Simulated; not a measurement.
# Zr4Si2, PBE: a self-consistent calculation at fixed positions

Program: an electronic-structure code (development build), plane waves with its own PAW datasets. The cell matches entry 2310931 of the Crystallography Open Database, at 0.997 times its volume per atom.

## Input

Lengths are in Å, energies in eV and positions fractional. Keys for the starting density, mixing and convergence are left out.

```yaml
crystal:
  lattice:
    - [0.0, 0.0, 5.288529]
    - [3.302396, -3.302396, 2.644265]
    - [3.302396, 3.302396, -2.644265]
  atoms:
    - { symbol: Zr, position: [0.656, 0.5, 0.812] }
    - { symbol: Zr, position: [0.156, 0.188, 0.5] }
    - { symbol: Zr, position: [0.344, 0.5, 0.188] }
    - { symbol: Zr, position: [0.844, 0.812, 0.5] }
    - { symbol: Si, position: [0.25, 0.0, 0.0] }
    - { symbol: Si, position: [0.75, 0.0, 0.0] }
kpoints:
  mp_grid: { grid: [4, 4, 4], shift: [0.0, 0.0, 0.0] }
magnetization:
  spin_polarized: false
scf:
  occupations: { method: fermi_dirac }
  lower_state_search: "off"
hamiltonian:
  pseudopotentials: { kind: paw }
  xc: pbe
basis:
  ecutwfc: 420
```

## Result

- Free energy: -18011.7878 eV per cell, -3001.9646 eV per atom (its zero depends on the PAW datasets)
- Energy extrapolated to zero smearing: -18011.7466 eV per cell
- Valence electrons: 56
- k-points at the start of the run: 13
- Spin: not polarised

Electrons near each atom are the smooth valence density's integral over a sphere (radii in Å: Zr 1.40, Si 1.40). The spheres may overlap, only waves up to 11 Å⁻¹ are summed, and the values aren't ionic charges.

| Atom | Electrons |
|---|---|
| Zr 1 | 10.09 |
| Zr 2 | 10.09 |
| Zr 3 | 10.09 |
| Zr 4 | 10.09 |
| Si 5 | 3.63 |
| Si 6 | 3.63 |

Long-wave Fourier components of the smooth valence density, as its integral over the cell times exp(-iG·r), in electrons:

| h k l | d, Å | Re | Im |
|---|---|---|---|
| 0 0 1 | 4.670 | -6.02 | 0.00 |
| 0 1 0 | 4.670 | -6.02 | 0.00 |
| 0 1 1 | 3.302 | -7.19 | 0.00 |
| 0 1 -1 | 3.302 | -7.19 | 0.00 |
| 2 1 -1 | 2.644 | 18.4 | 0.00 |
| 1 0 1 | 2.579 | -14.8 | 0.00 |
| 1 0 -2 | 2.579 | 14.8 | 0.00 |
| 1 1 1 | 2.579 | 14.8 | 0.00 |
| 1 1 -2 | 2.579 | -14.8 | 0.00 |
| 1 2 0 | 2.579 | -14.8 | 0.00 |
| 1 -1 0 | 2.579 | 14.8 | 0.00 |
| 1 -1 -1 | 2.579 | -14.8 | 0.00 |
| 1 2 -1 | 2.579 | 14.8 | 0.00 |
| 0 0 2 | 2.335 | 3.06 | 0.00 |

This state isn't known to be the ground state.
